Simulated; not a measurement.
# AlO2Ag, a composed functional: a self-consistent calculation at fixed positions

Program: an electronic-structure code (development build), plane waves with its own PAW datasets. The cell is a crystal's, with a point defect. It was generated, and needn't be a real material.

## Input

Lengths are in Å, energies in eV and positions fractional. Keys for the starting density, mixing and convergence are left out.

```yaml
crystal:
  lattice:
    - [3.09478, -0.016804, 0.009983]
    - [-1.561942, 2.678181, -0.010537]
    - [0.030337, -1.793085, 6.375798]
  atoms:
    - { symbol: Al, position: [0.502338, 0.035932, 0.510274] }
    - { symbol: O, position: [0.122071, 0.154914, 0.344455] }
    - { symbol: O, position: [0.910434, 0.781566, 0.673204] }
    - { symbol: Ag, position: [0.012059, 0.068247, 0.96707] }
kpoints:
  mp_grid: { grid: [7, 7, 3], shift: [0.5, 0.5, 0.5] }
magnetization:
  spin_polarized: false
scf:
  occupations: { method: fermi_dirac }
  lower_state_search: "off"
hamiltonian:
  pseudopotentials: { kind: paw }
  xc: { exchange: slater, correlation: pbe }
basis:
  ecutwfc: 420
```

## Result

- Free energy: -9000.5080 eV per cell, -2250.1270 eV per atom (its zero depends on the PAW datasets)
- Energy extrapolated to zero smearing: -9000.5079 eV per cell
- Valence electrons: 34
- k-points at the start of the run: 74
- Spin: not polarised

Electrons near each atom are the smooth valence density's integral over a sphere (radii in Å: Al 1.40, O 0.95, Ag 1.40). The spheres may overlap, only waves up to 11 Å⁻¹ are summed, and the values aren't ionic charges.

| Atom | Electrons |
|---|---|
| Al 1 | 2.81 |
| O 2 | 5.58 |
| O 3 | 5.70 |
| Ag 4 | 18.16 |

Long-wave Fourier components of the smooth valence density, as the integral over the cell of the density times exp(-iG·r), in electrons:

| h k l | d, Å | Re | Im |
|---|---|---|---|
| 0 0 1 | 6.372 | 8.98 | 3.91 |
| 0 0 2 | 3.186 | 8.22 | 5.77 |
| 1 -1 0 | 2.661 | 17.3 | 1.73 |
| 0 1 -1 | 2.646 | 13.5 | -5.44 |
| 1 0 0 | 2.641 | 17.4 | -1.51 |
| 1 -1 1 | 2.595 | 9.30 | 6.04 |
| 0 1 0 | 2.568 | 13.2 | -4.01 |
| 1 0 -1 | 2.565 | 11.7 | -3.11 |
| 1 -1 -1 | 2.337 | 3.97 | 3.02 |
| 0 1 -2 | 2.335 | -0.06 | -9.74 |
| 1 0 1 | 2.331 | 3.39 | 2.41 |
| 1 -1 2 | 2.208 | 1.68 | 8.83 |
| 0 1 1 | 2.185 | 2.66 | -2.99 |
| 1 0 -2 | 2.183 | 2.21 | -4.46 |

This state isn't known to be the ground state.
